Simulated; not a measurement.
# LaS, r2SCAN0: a self-consistent calculation at fixed positions

Program: an electronic-structure code (development build), plane waves with its own PAW datasets. The cell is a known structure type with other elements put in, then strained and with its atoms displaced. It was generated, and needn't be a real material.

## Input

Lengths are in Å, energies in eV and positions fractional. Keys for the starting density, mixing and convergence are left out.

```yaml
crystal:
  lattice:
    - [-0.026253, 2.917751, 2.909804]
    - [2.916947, -0.023087, 2.906638]
    - [2.907809, 2.905447, -0.01395]
  atoms:
    - { symbol: La, position: [0.961936, 0.047634, 0.011407] }
    - { symbol: S, position: [0.518669, 0.487771, 0.498645] }
kpoints:
  mp_grid: { grid: [3, 3, 3], shift: [0, 0, 0] }
magnetization:
  spin_polarized: false
scf:
  occupations: { method: fermi_dirac }
hamiltonian:
  pseudopotentials: { kind: paw }
  xc: r2scan0
basis:
  ecutwfc: 500
```

## Result

The hybrid ran on the mesh above. Its free energy and density were then corrected to a 5×5×5 mesh, by adding the change that an r2SCAN run showed between the two meshes.

- Free energy: -7174.8022 eV per cell, -3587.4011 eV per atom (its zero depends on the PAW datasets)
- Valence electrons: 17
- k-points at the start of the run: 14
- Spin: not polarised

Electrons near each atom are the smooth valence density's integral over a sphere (radii in Å: La 1.40, S 1.32). The spheres may overlap, only waves up to 11 Å⁻¹ are summed, and the values aren't ionic charges.

| Atom | Electrons |
|---|---|
| La 1 | 8.22 |
| S 2 | 5.52 |

Long-wave Fourier components of the smooth valence density, as its integral over the cell times exp(-iG·r), in electrons:

| h k l | d, Å | Re | Im |
|---|---|---|---|
| 1 0 0 | 3.389 | 1.45 | 1.54 |
| 0 1 0 | 3.384 | 1.36 | -1.69 |
| 0 0 1 | 3.370 | 1.51 | -0.37 |
| 1 1 1 | 3.349 | 1.50 | -0.53 |
| 0 1 1 | 2.925 | 6.07 | -1.14 |
| 1 0 1 | 2.923 | 6.25 | 0.35 |
| 1 1 0 | 2.915 | 6.31 | -0.33 |
| 1 -1 0 | 2.080 | 2.33 | 0.62 |
| 1 0 -1 | 2.071 | 2.41 | 0.35 |
| 0 1 -1 | 2.068 | 2.46 | -0.28 |
| 2 1 1 | 2.060 | 2.45 | 0.02 |
| 1 2 1 | 2.059 | 2.31 | -0.59 |
| 1 1 2 | 2.055 | 2.38 | -0.32 |
| 1 -1 -1 | 1.772 | 0.35 | 0.52 |

This state isn't known to be the ground state.
